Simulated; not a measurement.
# SeLu, PBE with spin-orbit coupling: a self-consistent calculation at fixed positions

Program: an electronic-structure code (development build), plane waves with its own PAW datasets. The cell matches entry 1538176 of the Crystallography Open Database, at 1.032 times its volume per atom.

## Input

Lengths are in Å, energies in eV and positions fractional. Keys for the starting density, mixing and convergence are left out.

```yaml
crystal:
  lattice:
    - [0.0, 2.817802, 2.817802]
    - [2.817802, 0.0, 2.817802]
    - [2.817802, 2.817802, 0.0]
  atoms:
    - { symbol: Se, position: [0.5, 0.5, 0.5] }
    - { symbol: Lu, position: [0.0, 0.0, 0.0] }
kpoints:
  mp_grid: { grid: [6, 6, 6], shift: [0.0, 0.0, 0.0] }
magnetization:
  noncollinear: true
  spin_orbit: true
scf:
  occupations: { method: fermi_dirac }
hamiltonian:
  pseudopotentials: { kind: paw_fr }
  xc: pbe
basis:
  ecutwfc: 420
```

## Result

- Free energy: -20221.8761 eV per cell, -10110.9380 eV per atom (its zero depends on the PAW datasets)
- Energy extrapolated to zero smearing: -20221.8647 eV per cell
- Valence electrons: 41
- k-points at the start of the run: 16
- Spin: spinor wavefunctions, with every site's spin moment under 0.01 μB

Electrons near each atom are the smooth valence density's integral over a sphere (radii in Å: Se 1.40, Lu 1.40). The spheres may overlap, only waves up to 11 Å⁻¹ are summed, and the values aren't ionic charges.

| Atom | Electrons |
|---|---|
| Se 1 | 15.23 |
| Lu 2 | 22.92 |

Long-wave Fourier components of the smooth valence density, as its integral over the cell times exp(-iG·r), in electrons:

| h k l | d, Å | Re | Im |
|---|---|---|---|
| 0 0 1 | 3.254 | 6.48 | 0.00 |
| 0 1 0 | 3.254 | 6.48 | 0.00 |
| 1 0 0 | 3.254 | 6.48 | 0.00 |
| 1 1 1 | 3.254 | 6.48 | 0.00 |
| 0 1 1 | 2.818 | 27.0 | 0.00 |
| 1 0 1 | 2.818 | 27.0 | 0.00 |
| 1 1 0 | 2.818 | 27.0 | 0.00 |
| 0 1 -1 | 1.992 | 20.2 | 0.00 |
| 1 0 -1 | 1.992 | 20.2 | 0.00 |
| 1 1 2 | 1.992 | 20.2 | 0.00 |
| 1 2 1 | 1.992 | 20.2 | 0.00 |
| 1 -1 0 | 1.992 | 20.2 | 0.00 |
| 2 1 1 | 1.992 | 20.2 | 0.00 |
| 0 1 2 | 1.699 | 3.88 | 0.00 |

This state isn't known to be the ground state.
